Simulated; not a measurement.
# Ge2O2Sr, a composed functional: a self-consistent calculation at fixed positions

Program: an electronic-structure code (development build), plane waves with its own PAW datasets. The cell is a known structure type with other elements put in, then strained and with its atoms displaced. It was generated, and needn't be a real material.

## Input

Lengths are in Å, energies in eV and positions fractional. Keys for the starting density, mixing and convergence are left out.

```yaml
crystal:
  lattice:
    - [-0.042212, 4.027211, 0.011645]
    - [3.912081, -0.042212, -0.010202]
    - [1.947372, 1.978303, -5.019121]
  atoms:
    - { symbol: Ge, position: [0.37647, 0.384622, 0.22998] }
    - { symbol: Ge, position: [0.619649, 0.629561, 0.774086] }
    - { symbol: O, position: [0.763205, 0.233456, 0.497715] }
    - { symbol: O, position: [0.264911, 0.736422, 0.501453] }
    - { symbol: Sr, position: [0.010201, 0.012064, 0.009283] }
kpoints:
  mp_grid: { grid: [5, 5, 4], shift: [0.0, 0.0, 0.0] }
magnetization:
  spin_polarized: false
scf:
  occupations: { method: fermi_dirac }
  lower_state_search: "off"
hamiltonian:
  pseudopotentials: { kind: paw }
  xc: { exchange: pbe, correlation: vwn5 }
basis:
  ecutwfc: 420
```

## Result

- Free energy: -13396.8457 eV per cell, -2679.3691 eV per atom (its zero depends on the PAW datasets)
- Energy extrapolated to zero smearing: -13396.7966 eV per cell
- Valence electrons: 50
- k-points at the start of the run: 51
- Spin: not polarised

Electrons near each atom are the smooth valence density's integral over a sphere (radii in Å: Ge 1.40, O 0.95, Sr 1.40). The spheres may overlap, only waves up to 11 Å⁻¹ are summed, and the values aren't ionic charges.

| Atom | Electrons |
|---|---|
| Ge 1 | 12.86 |
| Ge 2 | 12.85 |
| O 3 | 5.50 |
| O 4 | 5.49 |
| Sr 5 | 8.18 |

Long-wave Fourier components of the smooth valence density, as its integral over the cell times exp(-iG·r), in electrons:

| h k l | d, Å | Re | Im |
|---|---|---|---|
| 0 0 1 | 5.020 | -0.42 | -0.49 |
| 1 0 0 | 3.744 | -9.87 | -0.55 |
| 1 0 1 | 3.730 | -11.0 | -0.71 |
| 0 1 1 | 3.651 | -11.4 | 0.15 |
| 0 1 0 | 3.638 | -9.61 | 0.24 |
| 1 -1 0 | 2.836 | 14.4 | 2.68 |
| 1 1 1 | 2.776 | 13.9 | -1.71 |
| 1 0 -1 | 2.581 | 13.9 | 0.21 |
| 1 0 2 | 2.567 | 12.2 | -0.79 |
| 0 1 2 | 2.549 | 12.5 | -1.26 |
| 0 1 -1 | 2.537 | 13.8 | -0.35 |
| 0 0 2 | 2.510 | -4.98 | 0.03 |
| 1 -1 -1 | 2.477 | 13.7 | -0.99 |
| 1 -1 1 | 2.461 | 13.5 | -1.44 |

This state isn't known to be the ground state.
